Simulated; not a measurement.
# TlAlF4Cl, PBE: a self-consistent calculation at fixed positions

Program: an electronic-structure code (development build), plane waves with its own PAW datasets. The cell is a crystal's, with a point defect. It was generated, and needn't be a real material.

## Input

Lengths are in Å, energies in eV and positions fractional. Keys for the starting density, mixing and convergence are left out.

```yaml
crystal:
  lattice:
    - [3.99537, 0.021434, 0.053517]
    - [0.021434, 4.097806, 0.038465]
    - [0.094433, 0.067873, 7.002141]
  atoms:
    - { symbol: Tl, position: [0.006324, 0.985159, 0.996692] }
    - { symbol: Al, position: [0.517113, 0.504671, 0.496295] }
    - { symbol: F, position: [0.498758, 0.994251, 0.499008] }
    - { symbol: F, position: [0.012361, 0.494914, 0.504947] }
    - { symbol: F, position: [0.519982, 0.523022, 0.207519] }
    - { symbol: F, position: [0.48829, 0.49884, 0.788386] }
    - { symbol: Cl, position: [0.103623, 0.985409, 0.626909] }
kpoints:
  mp_grid: { grid: [5, 5, 3], shift: [0.0, 0.0, 0.0] }
magnetization:
  spin_polarized: false
scf:
  occupations: { method: fermi_dirac }
  lower_state_search: "off"
hamiltonian:
  pseudopotentials: { kind: paw }
  xc: pbe
total_charge: 1
basis:
  ecutwfc: 420
```

## Result

- Free energy: -16298.3785 eV per cell, -2328.3398 eV per atom (its zero depends on the PAW datasets)
- Energy extrapolated to zero smearing: -16298.3300 eV per cell
- Valence electrons: 50
- k-points at the start of the run: 38
- Spin: not polarised

Electrons near each atom are the smooth valence density's integral over a sphere (radii in Å: Tl 1.40, Al 1.40, F 0.96, Cl 1.28). The spheres may overlap, only waves up to 11 Å⁻¹ are summed, and the values aren't ionic charges.

| Atom | Electrons |
|---|---|
| Tl 1 | 10.97 |
| Al 2 | 2.26 |
| F 3 | 6.70 |
| F 4 | 6.72 |
| F 5 | 6.60 |
| F 6 | 6.61 |
| Cl 7 | 6.25 |

Long-wave Fourier components of the smooth valence density, as its integral over the cell times exp(-iG·r), in electrons:

| h k l | d, Å | Re | Im |
|---|---|---|---|
| 0 0 1 | 6.999 | -4.85 | 4.73 |
| 0 1 0 | 4.097 | -0.01 | 2.16 |
| 1 0 0 | 3.994 | -0.61 | -3.24 |
| 0 1 1 | 3.565 | 3.54 | 3.46 |
| 1 0 1 | 3.510 | 6.15 | 4.58 |
| 0 1 -1 | 3.507 | 2.28 | -2.13 |
| 0 0 2 | 3.500 | 9.42 | -4.25 |
| 1 0 -1 | 3.430 | 0.07 | -0.75 |
| 1 1 0 | 2.875 | 9.49 | -2.35 |
| 1 -1 0 | 2.845 | 9.18 | -1.77 |
| 1 1 1 | 2.690 | 16.3 | 3.05 |
| 0 1 2 | 2.686 | 15.3 | -1.97 |
| 1 0 2 | 2.668 | 13.7 | -2.83 |
| 1 -1 1 | 2.642 | 18.1 | 1.35 |

This state isn't known to be the ground state.
